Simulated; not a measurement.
# S2, RPBE: a self-consistent calculation at fixed positions

Program: an electronic-structure code (development build), plane waves with its own PAW datasets. The system is an isolated atom, molecule or cluster in a periodic box.

## Input

Lengths are in Å, energies in eV and positions fractional. Keys for the starting density, mixing and convergence are left out.

```yaml
crystal:
  lattice:
    - [12.726189, 0.0, 0.0]
    - [0.0, 11.465875, 0.0]
    - [0.0, 0.0, 11.461163]
  atoms:
    - { symbol: S, position: [0.562101876, 0.467197514, 0.511537763], spin: 1.0 }
    - { symbol: S, position: [0.437898124, 0.532802486, 0.488462237], spin: 1.0 }
kpoints:
  mp_grid: { grid: [1, 1, 1], shift: [0.0, 0.0, 0.0] }
magnetization:
  spin_polarized: true
scf:
  occupations: { method: cold, width: 0.0171 }
hamiltonian:
  pseudopotentials: { kind: paw }
  xc: rpbe
basis:
  ecutwfc: 420
```

## Result

- Free energy: -1809.9618 eV per cell, -904.9809 eV per atom (its zero depends on the PAW datasets)
- Energy extrapolated to zero smearing: -1809.9618 eV per cell
- Valence electrons: 12
- k-points at the start of the run: 1
- Spin: collinear
- Total spin moment of the cell: about 2.0 μB

Electrons near each atom are the smooth valence density's integral over a sphere (radii in Å: S 1.32). The spheres may overlap, only waves up to 11 Å⁻¹ are summed, and the values aren't ionic charges. The spin moments are the program's own, from other spheres that don't overlap.

| Atom | Electrons | Spin moment, μB |
|---|---|---|
| S 1 | 5.62 | 0.33 |
| S 2 | 5.62 | 0.33 |

Long-wave Fourier components of the smooth valence density, as its integral over the cell times exp(-iG·r), in electrons:

| h k l | d, Å | Re | Im |
|---|---|---|---|
| 1 0 0 | 12.726 | -10.6 | 0.00 |
| 0 1 0 | 11.466 | -11.0 | 0.00 |
| 0 0 1 | 11.461 | -11.3 | 0.00 |
| 1 1 0 | 8.518 | 10.6 | 0.00 |
| 1 -1 0 | 8.518 | 8.92 | 0.00 |
| 1 0 1 | 8.517 | 9.63 | 0.00 |
| 1 0 -1 | 8.517 | 10.2 | 0.00 |
| 0 1 1 | 8.106 | 10.5 | 0.00 |
| 0 1 -1 | 8.106 | 10.2 | 0.00 |
| 1 1 1 | 6.837 | -9.79 | 0.00 |
| 1 1 -1 | 6.837 | -10.0 | 0.00 |
| 1 -1 1 | 6.837 | -7.97 | 0.00 |
| 1 -1 -1 | 6.837 | -8.78 | 0.00 |
| 2 0 0 | 6.363 | 7.04 | 0.00 |

This state isn't known to be the ground state.
